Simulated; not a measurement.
# Sm2As2, PBE: a self-consistent calculation at fixed positions

Program: an electronic-structure code (development build), plane waves with its own PAW datasets. The cell is a known structure type with other elements put in, at an estimated volume. It was generated, and needn't be a real material.

## Input

Lengths are in Å, energies in eV and positions fractional. Keys for the starting density, mixing and convergence are left out.

```yaml
crystal:
  lattice:
    - [5.95898375, 2.97949187, 2.97949187]
    - [2.97949187, 5.95898375, 2.97949187]
    - [2.97949187, 2.97949187, 5.95898375]
  atoms:
    - { symbol: Sm, position: [0.0, 0.0, 0.0], spin: 5.0 }
    - { symbol: Sm, position: [0.5, 0.5, 0.5], spin: -5.0 }
    - { symbol: As, position: [0.25, 0.25, 0.25] }
    - { symbol: As, position: [0.75, 0.75, 0.75] }
kpoints:
  mp_grid: { grid: [5, 5, 5], shift: [0.5, 0.5, 0.5] }
magnetization:
  spin_polarized: true
scf:
  occupations: { method: fermi_dirac, width: 0.0448 }
hamiltonian:
  pseudopotentials: { kind: paw }
  xc: pbe
basis:
  ecutwfc: 420
```

## Result

- Free energy: -26206.2496 eV per cell, -6551.5624 eV per atom (its zero depends on the PAW datasets)
- Energy extrapolated to zero smearing: -26206.1873 eV per cell
- Valence electrons: 62
- k-points at the start of the run: 19
- Spin: collinear
- Total spin moment of the cell: about 0.0 μB

Electrons near each atom are the smooth valence density's integral over a sphere (radii in Å: Sm 1.40, As 1.40). The spheres may overlap, only waves up to 11 Å⁻¹ are summed, and the values aren't ionic charges. The spin moments are the program's own, from other spheres that don't overlap.

| Atom | Electrons | Spin moment, μB |
|---|---|---|
| Sm 1 | 13.70 | 5.40 |
| Sm 2 | 13.70 | -5.40 |
| As 3 | 14.19 | 0.00 |
| As 4 | 14.19 | 0.00 |

Long-wave Fourier components of the smooth valence density, as its integral over the cell times exp(-iG·r), in electrons:

| h k l | d, Å | Re | Im |
|---|---|---|---|
| 0 1 1 | 3.440 | -2.44 | 0.00 |
| 1 0 1 | 3.440 | -2.44 | 0.00 |
| 1 1 0 | 3.440 | -2.44 | 0.00 |
| 2 2 2 | 3.440 | -2.44 | 0.00 |
| 1 2 1 | 2.979 | 37.4 | 0.00 |
| 2 1 1 | 2.979 | 37.4 | 0.00 |
| 1 1 2 | 2.979 | 37.4 | 0.00 |
| 0 1 -1 | 2.107 | 26.2 | 0.00 |
| 1 0 -1 | 2.107 | 26.2 | 0.00 |
| 1 -1 0 | 2.107 | 26.2 | 0.00 |
| 3 2 3 | 2.107 | 26.2 | 0.00 |
| 3 3 2 | 2.107 | 26.2 | 0.00 |
| 2 3 3 | 2.107 | 26.2 | 0.00 |
| 0 0 2 | 1.797 | -4.23 | 0.00 |

This state isn't known to be the ground state. An open f shell has many self-consistent states, and a run often ends in a higher one.
